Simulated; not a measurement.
# Be12C6, PBE: a self-consistent calculation at fixed positions

Program: an electronic-structure code (development build), plane waves with its own PAW datasets. The cell is a slab in vacuum. It was generated, and needn't be a real material.

## Input

Lengths are in Å, energies in eV and positions fractional. Keys for the starting density, mixing and convergence are left out.

```yaml
crystal:
  lattice:
    - [3.112019, 0.0, 0.0]
    - [-1.584834, 2.706739, 0.0]
    - [0.0, 0.0, 26.702261]
  atoms:
    - { symbol: Be, position: [0.480902, 0.479333, 0.069024] }
    - { symbol: Be, position: [0.846073, 0.14724, 0.168515] }
    - { symbol: Be, position: [0.155981, 0.783631, 0.262779] }
    - { symbol: Be, position: [0.462085, 0.424169, 0.359758] }
    - { symbol: Be, position: [0.795778, 0.124127, 0.454312] }
    - { symbol: Be, position: [0.101973, 0.752952, 0.548964] }
    - { symbol: Be, position: [0.872651, 0.188674, 0.02502] }
    - { symbol: Be, position: [0.17127, 0.858354, 0.11981] }
    - { symbol: Be, position: [0.490495, 0.491457, 0.214754] }
    - { symbol: Be, position: [0.812968, 0.130834, 0.311775] }
    - { symbol: Be, position: [0.156353, 0.789412, 0.407491] }
    - { symbol: Be, position: [0.467171, 0.447799, 0.500719] }
    - { symbol: C, position: [0.172184, 0.812742, 0.048648] }
    - { symbol: C, position: [0.47767, 0.468476, 0.14646] }
    - { symbol: C, position: [0.792428, 0.093881, 0.239918] }
    - { symbol: C, position: [0.134943, 0.779088, 0.337813] }
    - { symbol: C, position: [0.420864, 0.417115, 0.430973] }
    - { symbol: C, position: [0.756911, 0.074089, 0.524644] }
kpoints:
  mp_grid: { grid: [7, 7, 1], shift: [0.5, 0.0, 0.0] }
magnetization:
  spin_polarized: false
scf:
  occupations: { method: fermi_dirac }
  lower_state_search: "off"
hamiltonian:
  pseudopotentials: { kind: paw }
  xc: pbe
basis:
  ecutwfc: 420
```

## Result

- Free energy: -2620.2354 eV per cell, -145.5686 eV per atom (its zero depends on the PAW datasets)
- Energy extrapolated to zero smearing: -2620.2324 eV per cell
- Valence electrons: 48
- k-points at the start of the run: 25
- Spin: not polarised

Electrons near each atom are the smooth valence density's integral over a sphere (radii in Å: Be 1.31, C 1.06). The spheres may overlap, only waves up to 11 Å⁻¹ are summed, and the values aren't ionic charges.

| Atom | Electrons |
|---|---|
| Be 1 | 2.91 |
| Be 2 | 3.00 |
| Be 3 | 2.87 |
| Be 4 | 2.99 |
| Be 5 | 3.02 |
| Be 6 | 2.29 |
| Be 7 | 2.38 |
| Be 8 | 2.84 |
| Be 9 | 3.05 |
| Be 10 | 2.84 |
| Be 11 | 3.04 |
| Be 12 | 3.01 |
| C 13 | 4.01 |
| C 14 | 4.07 |
| C 15 | 4.09 |
| C 16 | 4.07 |
| C 17 | 4.12 |
| C 18 | 3.99 |

Long-wave Fourier components of the smooth valence density, as its integral over the cell times exp(-iG·r), in electrons:

| h k l | d, Å | Re | Im |
|---|---|---|---|
| 0 0 1 | 26.702 | -6.16 | -25.3 |
| 0 0 2 | 13.351 | 5.41 | -2.42 |
| 0 0 3 | 8.901 | -4.61 | -5.48 |
| 0 0 4 | 6.676 | 3.32 | -3.76 |
| 0 0 5 | 5.340 | -1.67 | -1.05 |
| 0 0 6 | 4.450 | 1.20 | -5.28 |
| 0 0 7 | 3.815 | -0.50 | -0.41 |
| 0 0 8 | 3.338 | -1.28 | -4.67 |
| 0 0 9 | 2.967 | 1.87 | -1.92 |
| 1 -1 0 | 2.710 | 0.19 | 0.56 |
| 0 1 0 | 2.707 | 0.80 | 0.23 |
| 1 -1 1 | 2.696 | -0.46 | -2.85 |
| 1 -1 -1 | 2.696 | -0.07 | -1.66 |
| 0 1 1 | 2.693 | -0.30 | 2.49 |

This state isn't known to be the ground state.
